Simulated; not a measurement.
# Si4Ta4Ir4, PBE: a self-consistent calculation at fixed positions

Program: an electronic-structure code (development build), plane waves with its own PAW datasets. The cell matches entry 7222613 of the Crystallography Open Database, at 1.042 times its volume per atom.

## Input

Lengths are in Å, energies in eV and positions fractional. Keys for the starting density, mixing and convergence are left out.

```yaml
crystal:
  lattice:
    - [6.468966, 0.0, 0.0]
    - [0.0, 3.839044, 0.0]
    - [0.0, 0.0, 7.367875]
  atoms:
    - { symbol: Si, position: [0.7327, 0.25, 0.3772] }
    - { symbol: Si, position: [0.7673, 0.75, 0.8772] }
    - { symbol: Si, position: [0.2327, 0.25, 0.1228] }
    - { symbol: Si, position: [0.2673, 0.75, 0.6228] }
    - { symbol: Ta, position: [0.97618, 0.25, 0.6721] }
    - { symbol: Ta, position: [0.52382, 0.75, 0.1721] }
    - { symbol: Ta, position: [0.47618, 0.25, 0.8279] }
    - { symbol: Ta, position: [0.02382, 0.75, 0.3279] }
    - { symbol: Ir, position: [0.35459, 0.25, 0.43558] }
    - { symbol: Ir, position: [0.14541, 0.75, 0.93558] }
    - { symbol: Ir, position: [0.85459, 0.25, 0.06442] }
    - { symbol: Ir, position: [0.64541, 0.75, 0.56442] }
kpoints:
  mp_grid: { grid: [3, 5, 3], shift: [0.0, 0.0, 0.0] }
magnetization:
  spin_polarized: false
scf:
  occupations: { method: fermi_dirac }
  lower_state_search: "off"
hamiltonian:
  pseudopotentials: { kind: paw }
  xc: pbe
basis:
  ecutwfc: 420
```

## Result

- Free energy: -90023.2050 eV per cell, -7501.9337 eV per atom (its zero depends on the PAW datasets)
- Energy extrapolated to zero smearing: -90023.1461 eV per cell
- Valence electrons: 136
- k-points at the start of the run: 12
- Spin: not polarised

Electrons near each atom are the smooth valence density's integral over a sphere (radii in Å: Si 1.40, Ta 1.40, Ir 1.40). The spheres may overlap, only waves up to 11 Å⁻¹ are summed, and the values aren't ionic charges.

| Atom | Electrons |
|---|---|
| Si 1 | 4.14 |
| Si 2 | 4.14 |
| Si 3 | 4.14 |
| Si 4 | 4.14 |
| Ta 5 | 11.12 |
| Ta 6 | 11.12 |
| Ta 7 | 11.12 |
| Ta 8 | 11.12 |
| Ir 9 | 16.30 |
| Ir 10 | 16.30 |
| Ir 11 | 16.30 |
| Ir 12 | 16.30 |

Long-wave Fourier components of the smooth valence density, as its integral over the cell times exp(-iG·r), in electrons:

| h k l | d, Å | Re | Im |
|---|---|---|---|
| 1 0 1 | 4.861 | 13.3 | 0.00 |
| 1 0 -1 | 4.861 | 13.3 | 0.00 |
| 0 0 2 | 3.684 | 14.9 | 0.00 |
| 0 1 1 | 3.405 | 4.66 | 0.00 |
| 0 1 -1 | 3.405 | -4.66 | 0.00 |
| 2 0 0 | 3.235 | 11.0 | 0.00 |
| 1 0 2 | 3.201 | 22.6 | 0.00 |
| 1 0 -2 | 3.201 | -22.6 | 0.00 |
| 1 1 1 | 3.013 | 24.1 | 0.00 |
| 1 1 -1 | 3.013 | 24.1 | 0.00 |
| 1 -1 1 | 3.013 | -24.1 | 0.00 |
| 1 -1 -1 | 3.013 | -24.1 | 0.00 |
| 2 0 1 | 2.962 | 7.72 | 0.00 |
| 2 0 -1 | 2.962 | -7.72 | 0.00 |

This state isn't known to be the ground state.
